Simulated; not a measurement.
# Si6Zr3Cu4, r2SCAN: a self-consistent calculation at fixed positions

Program: an electronic-structure code (development build), plane waves with its own PAW datasets. The cell matches entry 1541817 of the Crystallography Open Database, at 1.007 times its volume per atom.

## Input

Lengths are in Å, energies in eV and positions fractional. Keys for the starting density, mixing and convergence are left out.

```yaml
crystal:
  lattice:
    - [-1.8732559, 1.8732559, 14.1436333]
    - [1.8732559, -1.8732559, 14.1436333]
    - [1.8732559, 1.8732559, -14.1436333]
  atoms:
    - { symbol: Si, position: [0.854, 0.854, 0.0] }
    - { symbol: Si, position: [0.146, 0.146, 0.0] }
    - { symbol: Zr, position: [0.0, 0.0, 0.0] }
    - { symbol: Si, position: [0.75, 0.25, 0.5] }
    - { symbol: Si, position: [0.25, 0.75, 0.5] }
    - { symbol: Si, position: [0.4594, 0.4594, 0.0] }
    - { symbol: Si, position: [0.5406, 0.5406, 0.0] }
    - { symbol: Cu, position: [0.5902, 0.0902, 0.5] }
    - { symbol: Cu, position: [0.0902, 0.5902, 0.5] }
    - { symbol: Cu, position: [0.4098, 0.9098, 0.5] }
    - { symbol: Cu, position: [0.9098, 0.4098, 0.5] }
    - { symbol: Zr, position: [0.3256, 0.3256, 0.0] }
    - { symbol: Zr, position: [0.6744, 0.6744, 0.0] }
kpoints:
  mp_grid: { grid: [5, 5, 7], shift: [0.5, 0.5, 0.0] }
magnetization:
  spin_polarized: false
scf:
  occupations: { method: fermi_dirac, width: 0.0149 }
  lower_state_search: "off"
hamiltonian:
  pseudopotentials: { kind: paw }
  xc: r2scan
basis:
  ecutwfc: 500
```

## Result

- Free energy: -42951.3958 eV per cell, -3303.9535 eV per atom (its zero depends on the PAW datasets)
- Energy extrapolated to zero smearing: -42951.3945 eV per cell
- Valence electrons: 136
- k-points at the start of the run: 54
- Spin: not polarised

Electrons near each atom are the smooth valence density's integral over a sphere (radii in Å: Si 1.40, Zr 1.40, Cu 1.40). The spheres may overlap, only waves up to 11 Å⁻¹ are summed, and the values aren't ionic charges.

| Atom | Electrons |
|---|---|
| Si 1 | 3.56 |
| Si 2 | 3.56 |
| Zr 3 | 10.06 |
| Si 4 | 3.34 |
| Si 5 | 3.34 |
| Si 6 | 3.81 |
| Si 7 | 3.81 |
| Cu 8 | 19.01 |
| Cu 9 | 19.01 |
| Cu 10 | 19.01 |
| Cu 11 | 19.01 |
| Zr 12 | 10.12 |
| Zr 13 | 10.12 |

Long-wave Fourier components of the smooth valence density, as its integral over the cell times exp(-iG·r), in electrons:

| h k l | d, Å | Re | Im |
|---|---|---|---|
| 1 1 -1 | 14.144 | 26.9 | 0.00 |
| 2 2 -2 | 7.072 | -38.3 | 0.00 |
| 3 3 -3 | 4.715 | -41.0 | 0.00 |
| 0 1 0 | 3.714 | -0.66 | 0.00 |
| 0 1 -1 | 3.714 | -0.66 | 0.00 |
| 1 0 0 | 3.714 | -0.66 | 0.00 |
| 1 0 -1 | 3.714 | -0.66 | 0.00 |
| 4 4 -4 | 3.536 | -12.0 | 0.00 |
| 1 2 -1 | 3.482 | 15.4 | 0.00 |
| 1 2 -2 | 3.482 | 15.4 | 0.00 |
| 2 1 -1 | 3.482 | 15.4 | 0.00 |
| 2 1 -2 | 3.482 | 15.4 | 0.00 |
| 2 3 -2 | 3.124 | -3.49 | 0.00 |
| 3 2 -2 | 3.124 | -3.49 | 0.00 |

This state isn't known to be the ground state.
